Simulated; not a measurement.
# MnTiS2, a composed functional: a self-consistent calculation at fixed positions

Program: an electronic-structure code (development build), plane waves with its own PAW datasets. The cell is a known structure type with other elements put in, at an estimated volume. It was generated, and needn't be a real material.

## Input

Lengths are in Å, energies in eV and positions fractional. Keys for the starting density, mixing and convergence are left out.

```yaml
crystal:
  lattice:
    - [1.746848, 3.025627, 0.0]
    - [-1.746848, 3.025627, 0.0]
    - [0.0, -2.017084, 6.242668]
  atoms:
    - { symbol: Mn, position: [0.1475, 0.1475, 0.4425], spin: 4.5 }
    - { symbol: Ti, position: [0.0, 0.0, 0.0], spin: 1.0 }
    - { symbol: S, position: [0.2661, 0.2661, 0.7983] }
    - { symbol: S, position: [0.7417, 0.7417, 0.2251] }
kpoints:
  mp_grid: { grid: [6, 6, 3], shift: [0, 0, 0] }
magnetization:
  spin_polarized: true
scf:
  occupations: { method: fermi_dirac }
hamiltonian:
  pseudopotentials: { kind: paw }
  xc: { exchange: pbe, correlation: pbe, exx: { coeff: 0.36 } }
basis:
  ecutwfc: 420
```

## Result

- Free energy: -8208.4549 eV per cell, -2052.1137 eV per atom (its zero depends on the PAW datasets)
- Energy extrapolated to zero smearing: -8208.4549 eV per cell
- Valence electrons: 39
- k-points at the start of the run: 34
- Spin: collinear
- Total spin moment of the cell: about 3.0 μB

Electrons near each atom are the smooth valence density's integral over a sphere (radii in Å: Mn 1.40, Ti 1.40, S 1.32). The spheres may overlap, only waves up to 11 Å⁻¹ are summed, and the values aren't ionic charges. The spin moments are the program's own, from other spheres that don't overlap.

| Atom | Electrons | Spin moment, μB |
|---|---|---|
| Mn 1 | 14.33 | 4.01 |
| Ti 2 | 11.28 | -1.14 |
| S 3 | 5.74 | 0.01 |
| S 4 | 5.72 | 0.06 |

Long-wave Fourier components of the smooth valence density, as its integral over the cell times exp(-iG·r), in electrons:

| h k l | d, Å | Re | Im |
|---|---|---|---|
| 0 0 1 | 6.243 | 0.13 | -4.87 |
| 0 0 2 | 3.121 | 10.2 | 7.76 |
| 1 1 -1 | 2.987 | 13.2 | 8.27 |
| 0 1 0 | 2.987 | 13.1 | -8.28 |
| 1 0 0 | 2.987 | 13.1 | -8.28 |
| 1 1 0 | 2.879 | -0.60 | -9.47 |
| 0 1 -1 | 2.879 | -0.68 | 9.49 |
| 1 0 -1 | 2.879 | -0.68 | 9.49 |
| 1 1 -2 | 2.541 | 2.01 | -4.56 |
| 0 1 1 | 2.541 | 2.08 | 4.57 |
| 1 0 1 | 2.541 | 2.08 | 4.57 |
| 0 1 -2 | 2.354 | 3.99 | -8.84 |
| 1 1 1 | 2.354 | 4.15 | 8.84 |
| 1 0 -2 | 2.354 | 3.99 | -8.84 |

This state isn't known to be the ground state.
